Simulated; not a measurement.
# Sn2As2Na2, PBE: a self-consistent calculation at fixed positions

Program: an electronic-structure code (development build), plane waves with its own PAW datasets. The cell is disordered. It was generated, and needn't be a real material.

## Input

Lengths are in Å, energies in eV and positions fractional. Keys for the starting density, mixing and convergence are left out.

```yaml
crystal:
  lattice:
    - [5.071204, 0.093896, 0.226885]
    - [0.465782, 6.18247, 0.526221]
    - [1.310014, 0.177273, 5.405436]
  atoms:
    - { symbol: Sn, position: [0.28478, 0.563684, 0.557773] }
    - { symbol: Sn, position: [0.624291, 0.784387, 0.067915] }
    - { symbol: As, position: [0.254287, 0.016754, 0.797131] }
    - { symbol: As, position: [0.772664, 0.797733, 0.528209] }
    - { symbol: Na, position: [0.672382, 0.311018, 0.882148] }
    - { symbol: Na, position: [0.055942, 0.219614, 0.297655] }
kpoints:
  mp_grid: { grid: [4, 3, 4], shift: [0.5, 0.0, 0.5] }
magnetization:
  spin_polarized: false
scf:
  occupations: { method: fermi_dirac }
  lower_state_search: "off"
hamiltonian:
  pseudopotentials: { kind: paw }
  xc: pbe
basis:
  ecutwfc: 420
```

## Result

- Free energy: -24733.3792 eV per cell, -4122.2299 eV per atom (its zero depends on the PAW datasets)
- Energy extrapolated to zero smearing: -24733.3281 eV per cell
- Valence electrons: 76
- k-points at the start of the run: 24
- Spin: not polarised

Electrons near each atom are the smooth valence density's integral over a sphere (radii in Å: Sn 1.40, As 1.40, Na 1.40). The spheres may overlap, only waves up to 11 Å⁻¹ are summed, and the values aren't ionic charges.

| Atom | Electrons |
|---|---|
| Sn 1 | 12.12 |
| Sn 2 | 12.15 |
| As 3 | 13.78 |
| As 4 | 13.87 |
| Na 5 | 8.27 |
| Na 6 | 8.23 |

Long-wave Fourier components of the smooth valence density, as the integral over the cell of the density times exp(-iG·r), in electrons:

| h k l | d, Å | Re | Im |
|---|---|---|---|
| 0 1 0 | 6.156 | 7.42 | 12.4 |
| 0 0 1 | 5.312 | -5.74 | 11.9 |
| 1 0 0 | 4.866 | -5.16 | 0.98 |
| 0 1 1 | 4.258 | 8.13 | -4.66 |
| 1 0 1 | 4.196 | -1.87 | -0.45 |
| 1 1 0 | 3.940 | -8.57 | -10.3 |
| 0 1 -1 | 3.821 | 8.23 | -13.2 |
| 1 1 1 | 3.720 | 0.58 | -9.58 |
| 1 -1 0 | 3.705 | 14.7 | 8.50 |
| 1 -1 1 | 3.260 | 10.3 | -17.8 |
| 1 0 -1 | 3.185 | -16.8 | 11.5 |
| 0 2 0 | 3.078 | -11.1 | 3.14 |
| 1 -1 -1 | 2.857 | -25.9 | -4.96 |
| 1 1 -1 | 2.801 | 5.35 | -20.7 |

This state isn't known to be the ground state.
